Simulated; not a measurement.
# Pt8Ti, LDA: a self-consistent calculation at fixed positions

Program: an electronic-structure code (development build), plane waves with its own PAW datasets. The cell is disordered. It was generated, and needn't be a real material.

## Input

Lengths are in Å, energies in eV and positions fractional. Keys for the starting density, mixing and convergence are left out.

```yaml
crystal:
  lattice:
    - [4.76437, 0.978979, 0.055752]
    - [0.694899, 4.962681, -0.946248]
    - [0.070785, 0.120626, 5.930968]
  atoms:
    - { symbol: Pt, position: [0.820832, 0.091006, 0.280934] }
    - { symbol: Pt, position: [0.457632, 0.628213, 0.105531] }
    - { symbol: Pt, position: [0.050516, 0.445548, 0.152481] }
    - { symbol: Pt, position: [0.321281, 0.091816, 0.376184] }
    - { symbol: Ti, position: [0.881304, 0.200254, 0.786996] }
    - { symbol: Pt, position: [0.67134, 0.660645, 0.477977] }
    - { symbol: Pt, position: [0.146824, 0.730197, 0.500969] }
    - { symbol: Pt, position: [0.320012, 0.381945, 0.754964] }
    - { symbol: Pt, position: [0.820685, 0.736567, 0.870898] }
kpoints:
  mp_grid: { grid: [4, 4, 3], shift: [0.5, 0.5, 0.0] }
magnetization:
  spin_polarized: false
scf:
  occupations: { method: cold, width: 0.1465 }
  lower_state_search: "off"
hamiltonian:
  pseudopotentials: { kind: paw }
  xc: lda
basis:
  ecutwfc: 420
```

## Result

- Free energy: -100406.8645 eV per cell, -11156.3183 eV per atom (its zero depends on the PAW datasets)
- Energy extrapolated to zero smearing: -100406.8659 eV per cell
- Valence electrons: 156
- k-points at the start of the run: 24
- Spin: not polarised

Electrons near each atom are the smooth valence density's integral over a sphere (radii in Å: Pt 1.40, Ti 1.40). The spheres may overlap, only waves up to 11 Å⁻¹ are summed, and the values aren't ionic charges.

| Atom | Electrons |
|---|---|
| Pt 1 | 17.24 |
| Pt 2 | 17.53 |
| Pt 3 | 17.71 |
| Pt 4 | 17.66 |
| Ti 5 | 11.11 |
| Pt 6 | 17.64 |
| Pt 7 | 17.76 |
| Pt 8 | 17.47 |
| Pt 9 | 17.49 |

Long-wave Fourier components of the smooth valence density, as its integral over the cell times exp(-iG·r), in electrons:

| h k l | d, Å | Re | Im |
|---|---|---|---|
| 0 0 1 | 5.830 | -10.2 | -13.7 |
| 0 1 0 | 4.737 | -17.8 | 12.1 |
| 1 0 0 | 4.579 | 8.47 | -0.67 |
| 0 1 -1 | 4.058 | -15.5 | 4.12 |
| 1 1 0 | 4.041 | -7.84 | 3.75 |
| 1 0 1 | 3.763 | 0.64 | 10.6 |
| 1 0 -1 | 3.458 | 5.97 | 6.98 |
| 1 1 -1 | 3.452 | 12.1 | 6.09 |
| 0 1 1 | 3.386 | -15.6 | -14.2 |
| 1 1 1 | 3.204 | -16.1 | -0.95 |
| 0 0 2 | 2.915 | -7.31 | 11.5 |
| 1 -1 0 | 2.848 | 13.7 | 14.4 |
| 1 -1 1 | 2.743 | 9.73 | 34.0 |
| 0 1 -2 | 2.715 | -9.26 | 12.3 |

This state isn't known to be the ground state.
